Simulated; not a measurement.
# Ce3Tl, r2SCAN +U: a self-consistent calculation at fixed positions

Program: an electronic-structure code (development build), plane waves with its own PAW datasets. The cell is a known structure type with other elements put in, at an estimated volume. It was generated, and needn't be a real material.

## Input

Lengths are in Å, energies in eV and positions fractional. Keys for the starting density, mixing and convergence are left out.

```yaml
crystal:
  lattice:
    - [4.94622395, 0.0, 0.0]
    - [0.0, 4.94622395, 0.0]
    - [0.0, 0.0, 4.94622395]
  atoms:
    - { symbol: Ce, position: [0.0, 0.5, 0.5] }
    - { symbol: Ce, position: [0.5, 0.0, 0.5] }
    - { symbol: Ce, position: [0.5, 0.5, 0.0] }
    - { symbol: Tl, position: [0.0, 0.0, 0.0] }
kpoints:
  mp_grid: { grid: [4, 4, 4], shift: [0.5, 0.5, 0.5] }
magnetization:
  spin_polarized: true
scf:
  occupations: { method: fermi_dirac, width: 0.0464 }
hamiltonian:
  pseudopotentials: { kind: paw }
  xc: r2scan
  hubbard:
    projectors: all-electron-ortho-atomic
    sites: [{ species: Ce, l: f, u_eff: 6.61 }]
basis:
  ecutwfc: 500
```

## Result

- Free energy: -31227.5723 eV per cell, -7806.8931 eV per atom (its zero depends on the PAW datasets)
- Energy extrapolated to zero smearing: -31227.5577 eV per cell
- Valence electrons: 49
- k-points at the start of the run: 4
- Spin: collinear
- Total spin moment of the cell: about 4.7 μB

Electrons near each atom are the smooth valence density's integral over a sphere (radii in Å: Ce 1.40, Tl 1.40). The spheres may overlap, only waves up to 11 Å⁻¹ are summed, and the values aren't ionic charges. The spin moments are the program's own, from other spheres that don't overlap.

| Atom | Electrons | Spin moment, μB |
|---|---|---|
| Ce 1 | 9.41 | 1.37 |
| Ce 2 | 9.41 | 1.37 |
| Ce 3 | 9.41 | 1.37 |
| Tl 4 | 11.45 | -0.09 |

Long-wave Fourier components of the smooth valence density, as its integral over the cell times exp(-iG·r), in electrons:

| h k l | d, Å | Re | Im |
|---|---|---|---|
| 0 0 1 | 4.946 | 2.05 | 0.00 |
| 0 1 0 | 4.946 | 2.05 | 0.00 |
| 1 0 0 | 4.946 | 2.05 | 0.00 |
| 0 1 1 | 3.498 | 2.41 | 0.00 |
| 0 1 -1 | 3.498 | 2.41 | 0.00 |
| 1 0 1 | 3.498 | 2.41 | 0.00 |
| 1 0 -1 | 3.498 | 2.41 | 0.00 |
| 1 1 0 | 3.498 | 2.41 | 0.00 |
| 1 -1 0 | 3.498 | 2.41 | 0.00 |
| 1 1 1 | 2.856 | 18.9 | 0.00 |
| 1 1 -1 | 2.856 | 18.9 | 0.00 |
| 1 -1 1 | 2.856 | 18.9 | 0.00 |
| 1 -1 -1 | 2.856 | 18.9 | 0.00 |
| 0 0 2 | 2.473 | 14.6 | 0.00 |

This state isn't known to be the ground state. An open f shell has many self-consistent states, and a run often ends in a higher one.
